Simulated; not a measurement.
# V2Rb2Br6, r2SCAN: a self-consistent calculation at fixed positions

Program: an electronic-structure code (development build), plane waves with its own PAW datasets. The cell is strained, with displaced atoms. It was generated, and needn't be a real material.

## Input

Lengths are in Å, energies in eV and positions fractional. Keys for the starting density, mixing and convergence are left out.

```yaml
crystal:
  lattice:
    - [7.37774, 0.066006, -0.082497]
    - [-3.631707, 6.352955, 0.045045]
    - [-0.069936, 0.003716, 6.28415]
  atoms:
    - { symbol: V, position: [0.992283, 0.988929, 0.984329] }
    - { symbol: V, position: [0.997745, 0.009936, 0.504365] }
    - { symbol: Rb, position: [0.329173, 0.670429, 0.738124] }
    - { symbol: Rb, position: [0.674887, 0.332534, 0.2476] }
    - { symbol: Br, position: [0.156288, 0.328135, 0.252174] }
    - { symbol: Br, position: [0.839265, 0.172301, 0.748254] }
    - { symbol: Br, position: [0.681444, 0.837724, 0.256735] }
    - { symbol: Br, position: [0.837198, 0.660674, 0.748046] }
    - { symbol: Br, position: [0.168288, 0.839327, 0.25539] }
    - { symbol: Br, position: [0.329606, 0.176539, 0.755657] }
kpoints:
  mp_grid: { grid: [3, 3, 3], shift: [0.5, 0.0, 0.5] }
magnetization:
  spin_polarized: false
scf:
  occupations: { method: fermi_dirac }
  lower_state_search: "off"
hamiltonian:
  pseudopotentials: { kind: paw }
  xc: r2scan
basis:
  ecutwfc: 500
```

## Result

- Free energy: -29159.2276 eV per cell, -2915.9228 eV per atom (its zero depends on the PAW datasets)
- Energy extrapolated to zero smearing: -29158.9526 eV per cell
- Valence electrons: 86
- k-points at the start of the run: 14
- Spin: not polarised

Electrons near each atom are the smooth valence density's integral over a sphere (radii in Å: V 1.40, Rb 1.40, Br 1.40). The spheres may overlap, only waves up to 11 Å⁻¹ are summed, and the values aren't ionic charges.

| Atom | Electrons |
|---|---|
| V 1 | 11.91 |
| V 2 | 11.95 |
| Rb 3 | 7.44 |
| Rb 4 | 7.44 |
| Br 5 | 6.15 |
| Br 6 | 6.18 |
| Br 7 | 6.17 |
| Br 8 | 6.16 |
| Br 9 | 6.15 |
| Br 10 | 6.15 |

Long-wave Fourier components of the smooth valence density, as its integral over the cell times exp(-iG·r), in electrons:

| h k l | d, Å | Re | Im |
|---|---|---|---|
| 1 0 0 | 6.437 | 23.3 | 0.95 |
| 0 1 0 | 6.385 | 21.5 | -0.53 |
| 1 -1 0 | 6.338 | 21.3 | 0.56 |
| 0 0 1 | 6.283 | -0.93 | 1.44 |
| 1 0 -1 | 4.539 | -2.96 | -0.32 |
| 1 -1 -1 | 4.507 | 2.28 | -2.94 |
| 0 1 1 | 4.482 | -2.22 | 0.95 |
| 0 1 -1 | 4.475 | 2.29 | 0.00 |
| 1 0 1 | 4.455 | 2.84 | 1.52 |
| 1 -1 1 | 4.418 | -1.88 | -0.44 |
| 1 1 0 | 3.716 | 21.3 | 0.16 |
| 2 -1 0 | 3.688 | 21.2 | 1.30 |
| 1 -2 0 | 3.659 | 21.0 | 0.95 |
| 2 0 0 | 3.219 | 2.62 | 1.56 |

This state isn't known to be the ground state.
